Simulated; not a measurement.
# S6Lu4, a composed functional: a self-consistent calculation at fixed positions

Program: an electronic-structure code (development build), plane waves with its own PAW datasets. The cell is a slab in vacuum. It was generated, and needn't be a real material.

## Input

Lengths are in Å, energies in eV and positions fractional. Keys for the starting density, mixing and convergence are left out.

```yaml
crystal:
  lattice:
    - [9.614059, 0.0, 0.0]
    - [0.031614, 6.914201, 0.0]
    - [0.0, 0.0, 12.757538]
  atoms:
    - { symbol: S, position: [0.327094, 0.68208, 0.251759] }
    - { symbol: S, position: [0.496646, 0.056121, 0.164921] }
    - { symbol: S, position: [0.69959, 0.556727, 0.060967] }
    - { symbol: S, position: [0.833452, 0.235904, 0.244339] }
    - { symbol: S, position: [0.149574, 0.246297, 0.039031] }
    - { symbol: S, position: [0.01491, 0.821399, 0.153444] }
    - { symbol: Lu, position: [0.939283, 0.462293, 0.092853] }
    - { symbol: Lu, position: [0.25001, 0.937104, 0.137893] }
    - { symbol: Lu, position: [0.739017, 0.942278, 0.151786] }
    - { symbol: Lu, position: [0.431009, 0.442698, 0.071601] }
kpoints:
  mp_grid: { grid: [2, 3, 1], shift: [0.0, 0.5, 0.0] }
magnetization:
  spin_polarized: false
scf:
  occupations: { method: gaussian, width: 0.1207 }
  lower_state_search: "off"
hamiltonian:
  pseudopotentials: { kind: paw }
  xc: { exchange: r2scan, correlation: pbe }
basis:
  ecutwfc: 500
```

## Result

- Free energy: -64413.8257 eV per cell, -6441.3826 eV per atom (its zero depends on the PAW datasets)
- Energy extrapolated to zero smearing: -64413.8257 eV per cell
- Valence electrons: 136
- k-points at the start of the run: 4
- Spin: not polarised

Electrons near each atom are the smooth valence density's integral over a sphere (radii in Å: S 1.32, Lu 1.40). The spheres may overlap, only waves up to 11 Å⁻¹ are summed, and the values aren't ionic charges.

| Atom | Electrons |
|---|---|
| S 1 | 5.30 |
| S 2 | 5.45 |
| S 3 | 5.44 |
| S 4 | 5.34 |
| S 5 | 5.37 |
| S 6 | 5.47 |
| Lu 7 | 22.82 |
| Lu 8 | 23.00 |
| Lu 9 | 22.76 |
| Lu 10 | 22.50 |

Long-wave Fourier components of the smooth valence density, as the integral over the cell of the density times exp(-iG·r), in electrons:

| h k l | d, Å | Re | Im |
|---|---|---|---|
| 0 0 1 | 12.758 | 88.8 | -87.3 |
| 1 0 0 | 9.614 | 0.85 | -1.13 |
| 1 0 1 | 7.678 | 2.18 | -4.22 |
| 1 0 -1 | 7.678 | -1.63 | -1.24 |
| 0 1 0 | 6.914 | -0.45 | 2.33 |
| 0 0 2 | 6.379 | 5.08 | -97.0 |
| 0 1 1 | 6.079 | -4.01 | -17.0 |
| 0 1 -1 | 6.079 | -19.6 | 10.8 |
| 1 1 0 | 5.625 | 0.04 | -2.12 |
| 1 -1 0 | 5.601 | -4.84 | -1.59 |
| 1 0 2 | 5.315 | -1.31 | -8.26 |
| 1 0 -2 | 5.315 | -2.28 | -3.41 |
| 1 1 1 | 5.147 | -5.20 | -5.01 |
| 1 1 -1 | 5.147 | -6.34 | -0.03 |

This state isn't known to be the ground state.
